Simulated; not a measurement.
# Br5InGeRb2, a composed functional: a self-consistent calculation at fixed positions

Program: an electronic-structure code (development build), plane waves with its own PAW datasets. The cell is a crystal's, with a point defect. It was generated, and needn't be a real material.

## Input

Lengths are in Å, energies in eV and positions fractional. Keys for the starting density, mixing and convergence are left out.

```yaml
crystal:
  lattice:
    - [0.000141, 5.059368, 5.059033]
    - [5.073306, -0.006798, 5.065972]
    - [5.072272, 5.065274, -0.005765]
  atoms:
    - { symbol: Br, position: [0.749269, 0.295052, 0.247745] }
    - { symbol: In, position: [0.242312, 0.721123, 0.276217] }
    - { symbol: Br, position: [0.272199, 0.741496, 0.719885] }
    - { symbol: Br, position: [0.714682, 0.254462, 0.758452] }
    - { symbol: Br, position: [0.229149, 0.236477, 0.770922] }
    - { symbol: Br, position: [0.727611, 0.767057, 0.26232] }
    - { symbol: Ge, position: [0.501995, 0.528823, 0.494645] }
    - { symbol: Rb, position: [0.25102, 0.253829, 0.24371] }
    - { symbol: Rb, position: [0.759416, 0.753771, 0.714496] }
kpoints:
  mp_grid: { grid: [3, 3, 3], shift: [0.0, 0.0, 0.0] }
magnetization:
  spin_polarized: false
scf:
  occupations: { method: methfessel_paxton, width: 0.079 }
  lower_state_search: "off"
hamiltonian:
  pseudopotentials: { kind: paw }
  xc: { exchange: { b88: 0.82, slater: 0.18 }, correlation: lda }
basis:
  ecutwfc: 420
```

## Result

- Free energy: -30594.9427 eV per cell, -3399.4381 eV per atom (its zero depends on the PAW datasets)
- Energy extrapolated to zero smearing: -30594.9427 eV per cell
- Valence electrons: 80
- k-points at the start of the run: 14
- Spin: not polarised

Electrons near each atom are the smooth valence density's integral over a sphere (radii in Å: Br 1.40, In 1.40, Ge 1.40, Rb 1.40). The spheres may overlap, only waves up to 11 Å⁻¹ are summed, and the values aren't ionic charges.

| Atom | Electrons |
|---|---|
| Br 1 | 6.20 |
| In 2 | 11.46 |
| Br 3 | 6.30 |
| Br 4 | 6.16 |
| Br 5 | 6.12 |
| Br 6 | 6.21 |
| Ge 7 | 13.45 |
| Rb 8 | 7.48 |
| Rb 9 | 7.47 |

Long-wave Fourier components of the smooth valence density, as its integral over the cell times exp(-iG·r), in electrons:

| h k l | d, Å | Re | Im |
|---|---|---|---|
| 0 1 0 | 5.858 | -15.1 | 7.34 |
| 0 0 1 | 5.856 | -15.8 | -5.77 |
| 1 1 1 | 5.847 | -12.6 | -3.22 |
| 1 0 0 | 5.847 | -13.5 | -5.24 |
| 0 1 1 | 5.073 | 14.7 | -4.45 |
| 1 0 1 | 5.066 | 4.59 | 0.02 |
| 1 1 0 | 5.065 | 13.7 | -1.33 |
| 0 1 -1 | 3.586 | 8.06 | -9.27 |
| 1 -1 0 | 3.585 | 8.29 | 2.65 |
| 1 2 1 | 3.585 | 17.7 | 0.90 |
| 1 1 2 | 3.584 | 8.06 | 0.52 |
| 1 0 -1 | 3.584 | 17.7 | 0.19 |
| 2 1 1 | 3.577 | 8.32 | -5.96 |
| 0 2 1 | 3.059 | -6.84 | 7.46 |

This state isn't known to be the ground state.
